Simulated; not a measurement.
# BaMg2Li2Si2, PBE with spin-orbit coupling: a self-consistent calculation at fixed positions

Program: an electronic-structure code (development build), plane waves with its own PAW datasets. The cell is strained, with displaced atoms. It was generated, and needn't be a real material.

## Input

Lengths are in Å, energies in eV and positions fractional. Keys for the starting density, mixing and convergence are left out.

```yaml
crystal:
  lattice:
    - [2.34849, 4.015693, -0.081252]
    - [-2.351979, 4.017707, 0.028207]
    - [-2.55845, 1.28181, 8.889535]
  atoms:
    - { symbol: Ba, position: [0.997532, 0.016771, 0.99753] }
    - { symbol: Mg, position: [0.840314, 0.262898, 0.57327] }
    - { symbol: Mg, position: [0.122348, 0.74888, 0.395816] }
    - { symbol: Li, position: [0.413414, 0.171402, 0.292156] }
    - { symbol: Li, position: [0.567653, 0.907903, 0.70614] }
    - { symbol: Si, position: [0.736536, 0.5515, 0.272748] }
    - { symbol: Si, position: [0.277264, 0.474004, 0.733493] }
kpoints:
  mp_grid: { grid: [5, 5, 2], shift: [0.0, 0.5, 0.5] }
magnetization:
  noncollinear: true
  spin_orbit: true
scf:
  occupations: { method: cold, width: 0.0599 }
hamiltonian:
  pseudopotentials: { kind: paw_fr }
  xc: pbe
basis:
  ecutwfc: 420
```

## Result

- Free energy: -11484.7556 eV per cell, -1640.6794 eV per atom (its zero depends on the PAW datasets)
- Energy extrapolated to zero smearing: -11484.7551 eV per cell
- Valence electrons: 44
- k-points at the start of the run: 25
- Spin: spinor wavefunctions, with every site's spin moment under 0.01 μB

Electrons near each atom are the smooth valence density's integral over a sphere (radii in Å: Ba 1.40, Mg 1.40, Li 1.40, Si 1.40). The spheres may overlap, only waves up to 11 Å⁻¹ are summed, and the values aren't ionic charges.

| Atom | Electrons |
|---|---|
| Ba 1 | 7.35 |
| Mg 2 | 8.90 |
| Mg 3 | 8.91 |
| Li 4 | 2.73 |
| Li 5 | 2.78 |
| Si 6 | 3.18 |
| Si 7 | 3.09 |

Long-wave Fourier components of the smooth valence density, as its integral over the cell times exp(-iG·r), in electrons:

| h k l | d, Å | Re | Im |
|---|---|---|---|
| 0 0 1 | 8.836 | -9.73 | -1.38 |
| 0 0 2 | 4.418 | 4.22 | 1.71 |
| 0 1 1 | 4.030 | 12.1 | 0.87 |
| 1 1 0 | 3.979 | 12.5 | 1.27 |
| 1 0 0 | 3.978 | 10.8 | 1.07 |
| 1 0 -1 | 3.927 | 2.03 | 0.22 |
| 0 1 0 | 3.843 | 3.24 | -0.91 |
| 1 1 1 | 3.830 | -0.74 | -1.04 |
| 0 1 2 | 3.513 | -7.20 | -2.66 |
| 1 1 -1 | 3.455 | -7.62 | -0.49 |
| 1 0 1 | 3.387 | -7.42 | -3.15 |
| 1 0 -2 | 3.295 | 0.91 | 0.48 |
| 1 1 2 | 3.181 | 3.30 | -1.86 |
| 0 1 -1 | 3.171 | -1.69 | -0.03 |

This state isn't known to be the ground state.
